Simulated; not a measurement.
# Pd3InB, PBE: a self-consistent calculation at fixed positions

Program: an electronic-structure code (development build), plane waves with its own PAW datasets. The cell is a known structure type with other elements put in, then strained and with its atoms displaced. It was generated, and needn't be a real material.

## Input

Lengths are in Å, energies in eV and positions fractional. Keys for the starting density, mixing and convergence are left out.

```yaml
crystal:
  lattice:
    - [3.994514, 0.024163, -0.002955]
    - [0.024163, 3.998661, -0.024739]
    - [-0.002955, -0.024739, 4.043228]
  atoms:
    - { symbol: Pd, position: [0.009749, 0.497884, 0.495631], spin: 1, spin_axis: [-0.85633, 0.50775, -0.09433] }
    - { symbol: Pd, position: [0.486828, 0.005621, 0.510497], spin: 1, spin_axis: [-0.72622, -0.0397, 0.68632] }
    - { symbol: Pd, position: [0.502801, 0.502132, 0.003601], spin: 1, spin_axis: [0.09765, 0.10201, 0.98998] }
    - { symbol: In, position: [0.007522, 0.00517, 0.990022] }
    - { symbol: B, position: [0.49326, 0.50556, 0.500883] }
kpoints:
  mp_grid: { grid: [5, 5, 5], shift: [0.5, 0.5, 0.0] }
magnetization:
  noncollinear: true
  spin_orbit: false
scf:
  occupations: { method: fermi_dirac }
hamiltonian:
  pseudopotentials: { kind: paw }
  xc: pbe
basis:
  ecutwfc: 420
```

## Result

- Free energy: -26672.9029 eV per cell, -5334.5806 eV per atom (its zero depends on the PAW datasets)
- Energy extrapolated to zero smearing: -26672.8807 eV per cell
- Valence electrons: 70
- k-points at the start of the run: 125
- Spin: spinor wavefunctions, with every site's spin moment under 0.01 μB

Electrons near each atom are the smooth valence density's integral over a sphere (radii in Å: Pd 1.40, In 1.40, B 1.15). The spheres may overlap, only waves up to 11 Å⁻¹ are summed, and the values aren't ionic charges.

| Atom | Electrons |
|---|---|
| Pd 1 | 17.85 |
| Pd 2 | 17.85 |
| Pd 3 | 17.81 |
| In 4 | 11.63 |
| B 5 | 3.85 |

Long-wave Fourier components of the smooth valence density, as its integral over the cell times exp(-iG·r), in electrons:

| h k l | d, Å | Re | Im |
|---|---|---|---|
| 0 0 1 | 4.043 | -6.58 | 0.82 |
| 0 1 0 | 3.998 | -6.57 | -0.73 |
| 1 0 0 | 3.994 | -6.55 | -2.30 |
| 0 1 -1 | 2.861 | -2.76 | -1.34 |
| 1 0 -1 | 2.843 | -2.86 | 1.87 |
| 1 1 0 | 2.843 | -2.72 | -0.90 |
| 1 0 1 | 2.840 | -2.72 | 1.19 |
| 0 1 1 | 2.826 | -2.68 | 2.15 |
| 1 -1 0 | 2.809 | -2.61 | -0.52 |
| 1 1 -1 | 2.336 | 32.1 | -0.58 |
| 1 -1 1 | 2.315 | 31.9 | 0.00 |
| 1 1 1 | 2.315 | 31.9 | -0.95 |
| 1 -1 -1 | 2.299 | 31.4 | 0.37 |
| 0 0 2 | 2.022 | 27.7 | -0.32 |

This state isn't known to be the ground state.
